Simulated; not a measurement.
# VCl2Ba2O2, r2SCAN with spin-orbit coupling: a self-consistent calculation at fixed positions

Program: an electronic-structure code (development build), plane waves with its own PAW datasets. The cell is a known structure type with other elements put in, at an estimated volume. It was generated, and needn't be a real material.

## Input

Lengths are in Å, energies in eV and positions fractional. Keys for the starting density, mixing and convergence are left out.

```yaml
crystal:
  lattice:
    - [0.0, 4.171409, 0.0]
    - [4.171409, 0.0, 0.0]
    - [2.085704, 2.085704, -8.105615]
  atoms:
    - { symbol: V, position: [0.5, 0.5, 0.0], spin: 2, spin_axis: [0.7011, -0.58595, 0.40636] }
    - { symbol: Cl, position: [0.31738, 0.31738, 0.36524] }
    - { symbol: Cl, position: [0.68262, 0.68262, 0.63476] }
    - { symbol: Ba, position: [0.10434, 0.10434, 0.79132] }
    - { symbol: Ba, position: [0.89566, 0.89566, 0.20868] }
    - { symbol: O, position: [0.5, 0.0, 0.0] }
    - { symbol: O, position: [0.0, 0.5, 0.0] }
kpoints:
  mp_grid: { grid: [5, 5, 3], shift: [0.5, 0.5, 0.0] }
magnetization:
  noncollinear: true
  spin_orbit: true
scf:
  occupations: { method: gaussian, width: 0.1778 }
hamiltonian:
  pseudopotentials: { kind: paw_fr }
  xc: r2scan
basis:
  ecutwfc: 500
```

## Result

- Free energy: -18134.9636 eV per cell, -2590.7091 eV per atom (its zero depends on the PAW datasets)
- Energy extrapolated to zero smearing: -18134.9526 eV per cell
- Valence electrons: 59
- k-points at the start of the run: 38
- Spin: spinor wavefunctions
- Total spin moment of the cell: about (2.1, -1.8, 1.2) μB

Electrons near each atom are the smooth valence density's integral over a sphere (radii in Å: V 1.40, Cl 1.28, Ba 1.40, O 0.95). The spheres may overlap, only waves up to 11 Å⁻¹ are summed, and the values aren't ionic charges. The spin moments are the program's own, under a smooth weight round each atom that overlaps its neighbours', so an atom can show some of a neighbour's spin and they needn't add up to the total.

| Atom | Electrons | Spin moment (x, y, z), μB |
|---|---|---|
| V 1 | 12.26 | 1.61, -1.35, 0.93 |
| Cl 2 | 6.25 | 0.01, 0.00, 0.00 |
| Cl 3 | 6.25 | 0.01, 0.00, 0.00 |
| Ba 4 | 7.43 | 0.01, -0.01, 0.01 |
| Ba 5 | 7.43 | 0.01, -0.01, 0.01 |
| O 6 | 5.74 | 0.16, -0.13, 0.09 |
| O 7 | 5.74 | 0.16, -0.13, 0.09 |

Long-wave Fourier components of the smooth valence density, as its integral over the cell times exp(-iG·r), in electrons:

| h k l | d, Å | Re | Im |
|---|---|---|---|
| 0 0 1 | 8.106 | 19.6 | 0.00 |
| 0 0 2 | 4.053 | 10.2 | 0.00 |
| 0 1 0 | 4.040 | -5.47 | 0.00 |
| 1 0 0 | 4.040 | -5.47 | 0.00 |
| 0 1 1 | 4.040 | -5.47 | 0.00 |
| 1 0 1 | 4.040 | -5.47 | 0.00 |
| 0 1 -1 | 3.302 | -4.32 | 0.00 |
| 1 0 -1 | 3.302 | -4.32 | 0.00 |
| 0 1 2 | 3.302 | -4.33 | 0.00 |
| 1 0 2 | 3.302 | -4.33 | 0.00 |
| 1 -1 0 | 2.950 | 12.7 | 0.00 |
| 1 1 1 | 2.950 | 12.7 | 0.00 |
| 1 1 0 | 2.772 | -3.43 | 0.00 |
| 1 -1 1 | 2.772 | -3.43 | 0.00 |

This state isn't known to be the ground state.
